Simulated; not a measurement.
# Bi2Hg2Ba, r2SCAN: a self-consistent calculation at fixed positions

Program: an electronic-structure code (development build), plane waves with its own PAW datasets. The cell is a known structure type with other elements put in, at an estimated volume. It was generated, and needn't be a real material.

## Input

Lengths are in Å, energies in eV and positions fractional. Keys for the starting density, mixing and convergence are left out.

```yaml
crystal:
  lattice:
    - [2.553697, 4.423129, 0.0]
    - [-2.553697, 4.423129, 0.0]
    - [0.0, 0.0, 8.638432]
  atoms:
    - { symbol: Bi, position: [0.3333, 0.3334, 0.2641] }
    - { symbol: Bi, position: [0.6667, 0.6666, 0.7359] }
    - { symbol: Hg, position: [0.3333, 0.3334, 0.6274] }
    - { symbol: Hg, position: [0.6667, 0.6666, 0.3726] }
    - { symbol: Ba, position: [0.0, 0.0, 0.0] }
kpoints:
  mp_grid: { grid: [4, 4, 2], shift: [0.0, 0.0, 0.0] }
magnetization:
  spin_polarized: false
scf:
  occupations: { method: fermi_dirac }
  lower_state_search: "off"
hamiltonian:
  pseudopotentials: { kind: paw }
  xc: r2scan
basis:
  ecutwfc: 500
```

## Result

- Free energy: -58443.9536 eV per cell, -11688.7907 eV per atom (its zero depends on the PAW datasets)
- Energy extrapolated to zero smearing: -58443.9433 eV per cell
- Valence electrons: 80
- k-points at the start of the run: 14
- Spin: not polarised

Electrons near each atom are the smooth valence density's integral over a sphere (radii in Å: Bi 1.40, Hg 1.40, Ba 1.40). The spheres may overlap, only waves up to 11 Å⁻¹ are summed, and the values aren't ionic charges.

| Atom | Electrons |
|---|---|
| Bi 1 | 12.87 |
| Bi 2 | 12.87 |
| Hg 3 | 18.49 |
| Hg 4 | 18.49 |
| Ba 5 | 7.31 |

Long-wave Fourier components of the smooth valence density, as its integral over the cell times exp(-iG·r), in electrons:

| h k l | d, Å | Re | Im |
|---|---|---|---|
| 0 0 1 | 8.638 | -20.2 | 0.00 |
| 0 1 0 | 4.423 | -21.2 | 0.00 |
| 1 0 0 | 4.423 | -21.1 | 0.00 |
| 1 1 0 | 4.423 | -21.1 | 0.00 |
| 0 0 2 | 4.319 | -16.6 | 0.00 |
| 0 1 1 | 3.937 | 17.5 | 0.00 |
| 0 1 -1 | 3.937 | 15.1 | 0.00 |
| 1 0 1 | 3.937 | 17.5 | 0.00 |
| 1 0 -1 | 3.937 | 15.0 | 0.00 |
| 1 1 1 | 3.937 | 15.0 | 0.00 |
| 1 1 -1 | 3.937 | 17.5 | 0.00 |
| 0 1 2 | 3.090 | -7.70 | 0.00 |
| 0 1 -2 | 3.090 | 31.8 | 0.00 |
| 1 0 2 | 3.090 | -7.71 | 0.00 |

This state isn't known to be the ground state.
